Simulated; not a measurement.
# Pd3Ga3Gd3, r2SCAN: a self-consistent calculation at fixed positions

Program: an electronic-structure code (development build), plane waves with its own PAW datasets. The cell is a known structure type with other elements put in, then strained and with its atoms displaced. It was generated, and needn't be a real material.

## Input

Lengths are in Å, energies in eV and positions fractional. Keys for the starting density, mixing and convergence are left out.

```yaml
crystal:
  lattice:
    - [7.327729, -0.033043, 0.005333]
    - [-3.69248, 6.534655, -0.047664]
    - [0.002696, -0.026264, 3.627997]
  atoms:
    - { symbol: Pd, position: [0.046663, 0.998888, 0.432445] }
    - { symbol: Ga, position: [0.266737, 0.009363, 0.007706] }
    - { symbol: Ga, position: [0.7695, 0.761287, 0.122167] }
    - { symbol: Ga, position: [0.032293, 0.243349, 0.965678] }
    - { symbol: Pd, position: [0.349972, 0.690884, 0.971651] }
    - { symbol: Pd, position: [0.618209, 0.303284, 0.055661] }
    - { symbol: Gd, position: [0.626413, 0.996501, 0.43935] }
    - { symbol: Gd, position: [0.402402, 0.39279, 0.525818] }
    - { symbol: Gd, position: [0.011367, 0.617357, 0.616997] }
kpoints:
  mp_grid: { grid: [3, 3, 5], shift: [0.0, 0.5, 0.5] }
magnetization:
  spin_polarized: false
scf:
  occupations: { method: fermi_dirac }
  lower_state_search: standard
hamiltonian:
  pseudopotentials: { kind: paw }
  xc: r2scan
basis:
  ecutwfc: 500
```

## Result

- Free energy: -60347.5488 eV per cell, -6705.2832 eV per atom (its zero depends on the PAW datasets)
- Energy extrapolated to zero smearing: -60347.3562 eV per cell
- Valence electrons: 147
- k-points at the start of the run: 23
- Spin: not polarised

Electrons near each atom are the smooth valence density's integral over a sphere (radii in Å: Pd 1.40, Ga 1.40, Gd 1.40). The spheres may overlap, only waves up to 11 Å⁻¹ are summed, and the values aren't ionic charges.

| Atom | Electrons |
|---|---|
| Pd 1 | 17.87 |
| Ga 2 | 12.57 |
| Ga 3 | 12.34 |
| Ga 4 | 12.10 |
| Pd 5 | 17.46 |
| Pd 6 | 17.52 |
| Gd 7 | 16.01 |
| Gd 8 | 16.05 |
| Gd 9 | 15.98 |

Long-wave Fourier components of the smooth valence density, as its integral over the cell times exp(-iG·r), in electrons:

| h k l | d, Å | Re | Im |
|---|---|---|---|
| 0 1 0 | 6.517 | 10.0 | 0.29 |
| 1 -1 0 | 6.412 | 7.03 | -6.21 |
| 1 0 0 | 6.363 | -2.36 | -8.24 |
| 1 -2 0 | 3.752 | 14.8 | 9.98 |
| 1 1 0 | 3.723 | 10.7 | 10.6 |
| 2 -1 0 | 3.664 | 11.8 | -7.76 |
| 0 0 1 | 3.628 | 8.26 | -7.40 |
| 0 2 0 | 3.259 | -1.23 | -0.75 |
| 2 -2 0 | 3.206 | 1.15 | -6.48 |
| 0 1 -1 | 3.189 | -3.54 | 14.7 |
| 2 0 0 | 3.182 | 12.2 | -9.02 |
| 1 -1 1 | 3.168 | -12.9 | -11.3 |
| 1 0 -1 | 3.159 | -23.5 | -10.7 |
| 0 1 1 | 3.151 | -5.89 | -17.8 |

This state isn't known to be the ground state.
